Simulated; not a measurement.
# MnGd, a composed functional: a self-consistent calculation at fixed positions

Program: an electronic-structure code (development build), plane waves with its own PAW datasets. The cell is a known structure type with other elements put in, then strained and with its atoms displaced. It was generated, and needn't be a real material.

## Input

Lengths are in Å, energies in eV and positions fractional. Keys for the starting density, mixing and convergence are left out.

```yaml
crystal:
  lattice:
    - [3.58824, -0.002375, -0.003489]
    - [-0.002375, 3.58731, -0.003812]
    - [-0.003489, -0.003812, 3.578373]
  atoms:
    - { symbol: Mn, position: [0.003675, 0.007337, 0.974929] }
    - { symbol: Gd, position: [0.481305, 0.493651, 0.47513] }
kpoints:
  mp_grid: { grid: [5, 5, 5], shift: [0.0, 0.0, 0.5] }
magnetization:
  spin_polarized: false
scf:
  occupations: { method: fermi_dirac }
  lower_state_search: "off"
hamiltonian:
  pseudopotentials: { kind: paw }
  xc: { exchange: slater, correlation: none }
basis:
  ecutwfc: 420
```

## Result

- Free energy: -12728.5015 eV per cell, -6364.2508 eV per atom (its zero depends on the PAW datasets)
- Energy extrapolated to zero smearing: -12728.1053 eV per cell
- Valence electrons: 33
- k-points at the start of the run: 63
- Spin: not polarised

Electrons near each atom are the smooth valence density's integral over a sphere (radii in Å: Mn 1.40, Gd 1.40). The spheres may overlap, only waves up to 11 Å⁻¹ are summed, and the values aren't ionic charges.

| Atom | Electrons |
|---|---|
| Mn 1 | 14.12 |
| Gd 2 | 15.85 |

Long-wave Fourier components of the smooth valence density, as its integral over the cell times exp(-iG·r), in electrons:

| h k l | d, Å | Re | Im |
|---|---|---|---|
| 1 0 0 | 3.588 | -0.48 | -1.69 |
| 0 1 0 | 3.587 | -0.56 | -1.02 |
| 0 0 1 | 3.578 | -0.54 | -0.07 |
| 1 -1 0 | 2.539 | 18.1 | 0.90 |
| 1 0 -1 | 2.536 | 17.9 | -2.00 |
| 0 1 -1 | 2.536 | 17.8 | -2.89 |
| 1 1 0 | 2.535 | 17.9 | 0.75 |
| 1 0 1 | 2.531 | 17.6 | 3.62 |
| 0 1 1 | 2.531 | 17.8 | 2.75 |
| 1 1 -1 | 2.071 | 0.55 | -1.74 |
| 1 -1 1 | 2.071 | 0.82 | -0.23 |
| 1 -1 -1 | 2.070 | 0.71 | -0.49 |
| 1 1 1 | 2.066 | 1.06 | -1.46 |
| 2 0 0 | 1.794 | 11.9 | 0.96 |

This state isn't known to be the ground state.
